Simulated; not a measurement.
# TmSn3, r2SCAN: a self-consistent calculation at fixed positions

Program: an electronic-structure code (development build), plane waves with its own PAW datasets. The cell is a known structure type with other elements put in, then strained and with its atoms displaced. It was generated, and needn't be a real material.

## Input

Lengths are in Å, energies in eV and positions fractional. Keys for the starting density, mixing and convergence are left out.

```yaml
crystal:
  lattice:
    - [4.676403, -0.092004, 0.004316]
    - [-0.092004, 4.581563, -0.041886]
    - [0.004316, -0.041886, 4.631127]
  atoms:
    - { symbol: Tm, position: [0.983689, 0.957418, 0.97057] }
    - { symbol: Sn, position: [0.949324, 0.471648, 0.522288] }
    - { symbol: Sn, position: [0.500102, 0.014155, 0.49432] }
    - { symbol: Sn, position: [0.479266, 0.511606, 0.990708] }
kpoints:
  mp_grid: { grid: [4, 4, 4], shift: [0.0, 0.0, 0.5] }
magnetization:
  spin_polarized: false
scf:
  occupations: { method: cold, width: 0.039 }
  lower_state_search: standard
hamiltonian:
  pseudopotentials: { kind: paw }
  xc: r2scan
basis:
  ecutwfc: 500
```

## Result

- Free energy: -31039.2426 eV per cell, -7759.8107 eV per atom (its zero depends on the PAW datasets)
- Energy extrapolated to zero smearing: -31039.2430 eV per cell
- Valence electrons: 65
- k-points at the start of the run: 32
- Spin: not polarised

Electrons near each atom are the smooth valence density's integral over a sphere (radii in Å: Tm 1.40, Sn 1.40). The spheres may overlap, only waves up to 11 Å⁻¹ are summed, and the values aren't ionic charges.

| Atom | Electrons |
|---|---|
| Tm 1 | 20.94 |
| Sn 2 | 12.30 |
| Sn 3 | 12.28 |
| Sn 4 | 12.27 |

Long-wave Fourier components of the smooth valence density, as its integral over the cell times exp(-iG·r), in electrons:

| h k l | d, Å | Re | Im |
|---|---|---|---|
| 1 0 0 | 4.674 | 7.75 | 3.95 |
| 0 0 1 | 4.630 | 8.05 | 5.30 |
| 0 1 0 | 4.578 | 7.74 | 2.99 |
| 1 -1 0 | 3.337 | 7.49 | -3.00 |
| 1 0 1 | 3.292 | 7.35 | 1.83 |
| 1 0 -1 | 3.287 | 8.61 | -6.23 |
| 0 1 -1 | 3.286 | 7.40 | 6.35 |
| 0 1 1 | 3.227 | 6.02 | 8.13 |
| 1 1 0 | 3.208 | 7.60 | 3.09 |
| 1 -1 1 | 2.726 | 37.0 | 3.16 |
| 1 -1 -1 | 2.689 | 35.6 | -1.59 |
| 1 1 -1 | 2.651 | 34.6 | 6.09 |
| 1 1 1 | 2.622 | 33.3 | 10.6 |
| 2 0 0 | 2.337 | 30.5 | 8.12 |

This state isn't known to be the ground state.
